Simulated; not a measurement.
# Al4Li4Si4, r2SCAN: a self-consistent calculation at fixed positions

Program: an electronic-structure code (development build), plane waves with its own PAW datasets. The cell is a slab in vacuum. It was generated, and needn't be a real material.

## Input

Lengths are in Å, energies in eV and positions fractional. Keys for the starting density, mixing and convergence are left out.

```yaml
crystal:
  lattice:
    - [4.236034, 0.0, 0.0]
    - [-2.159934, -3.69691, 0.0]
    - [0.0, 0.0, 29.70053217]
  atoms:
    - { symbol: Al, position: [0.159585, 0.549235, 0.37992915] }
    - { symbol: Al, position: [0.468338, 0.290729, 0.49632801] }
    - { symbol: Al, position: [0.791108, 0.881008, 0.60612239] }
    - { symbol: Al, position: [0.978902, 0.463541, 0.71380984] }
    - { symbol: Li, position: [0.607871, 0.438241, 0.32598601] }
    - { symbol: Li, position: [0.791605, 0.986402, 0.44265206] }
    - { symbol: Li, position: [0.058385, 0.546825, 0.55716011] }
    - { symbol: Li, position: [0.381635, 0.206792, 0.65253607] }
    - { symbol: Si, position: [0.249806, 0.774285, 0.28619016] }
    - { symbol: Si, position: [0.565166, 0.371349, 0.39911074] }
    - { symbol: Si, position: [0.860567, 0.023397, 0.51496107] }
    - { symbol: Si, position: [0.107491, 0.552348, 0.63293718] }
kpoints:
  mp_grid: { grid: [5, 5, 1], shift: [0.0, 0.0, 0.0] }
magnetization:
  spin_polarized: false
scf:
  occupations: { method: methfessel_paxton, width: 0.0532 }
  lower_state_search: "off"
hamiltonian:
  pseudopotentials: { kind: paw }
  xc: r2scan
efield:
  axis: 3
  dipole_correction: true
basis:
  ecutwfc: 500
```

## Result

- Free energy: -5533.2216 eV per cell, -461.1018 eV per atom (its zero depends on the PAW datasets)
- Energy extrapolated to zero smearing: -5533.2219 eV per cell
- Valence electrons: 40
- k-points at the start of the run: 13
- Spin: not polarised

Electrons near each atom are the smooth valence density's integral over a sphere (radii in Å: Al 1.40, Li 1.40, Si 1.40). The spheres may overlap, only waves up to 11 Å⁻¹ are summed, and the values aren't ionic charges.

| Atom | Electrons |
|---|---|
| Al 1 | 2.19 |
| Al 2 | 2.08 |
| Al 3 | 2.04 |
| Al 4 | 1.71 |
| Li 5 | 2.98 |
| Li 6 | 3.02 |
| Li 7 | 3.08 |
| Li 8 | 2.93 |
| Si 9 | 2.70 |
| Si 10 | 3.51 |
| Si 11 | 3.53 |
| Si 12 | 3.56 |

Long-wave Fourier components of the smooth valence density, as its integral over the cell times exp(-iG·r), in electrons:

| h k l | d, Å | Re | Im |
|---|---|---|---|
| 0 0 1 | 29.701 | -27.3 | -0.50 |
| 0 0 2 | 14.850 | 3.90 | -0.56 |
| 0 0 3 | 9.900 | 7.37 | 1.78 |
| 0 0 4 | 7.425 | -3.75 | -0.82 |
| 0 0 5 | 5.940 | -1.67 | -1.57 |
| 0 0 6 | 4.950 | 2.04 | 2.04 |
| 0 0 7 | 4.243 | -0.72 | 0.76 |
| 0 0 8 | 3.713 | 0.16 | -4.17 |
| 0 1 0 | 3.697 | -3.58 | -1.61 |
| 1 -1 0 | 3.693 | -1.54 | -0.96 |
| 0 1 1 | 3.669 | 2.59 | 1.89 |
| 0 1 -1 | 3.669 | 0.21 | 1.26 |
| 1 -1 1 | 3.665 | -1.27 | -1.58 |
| 1 -1 -1 | 3.665 | 1.36 | 0.32 |

This state isn't known to be the ground state.
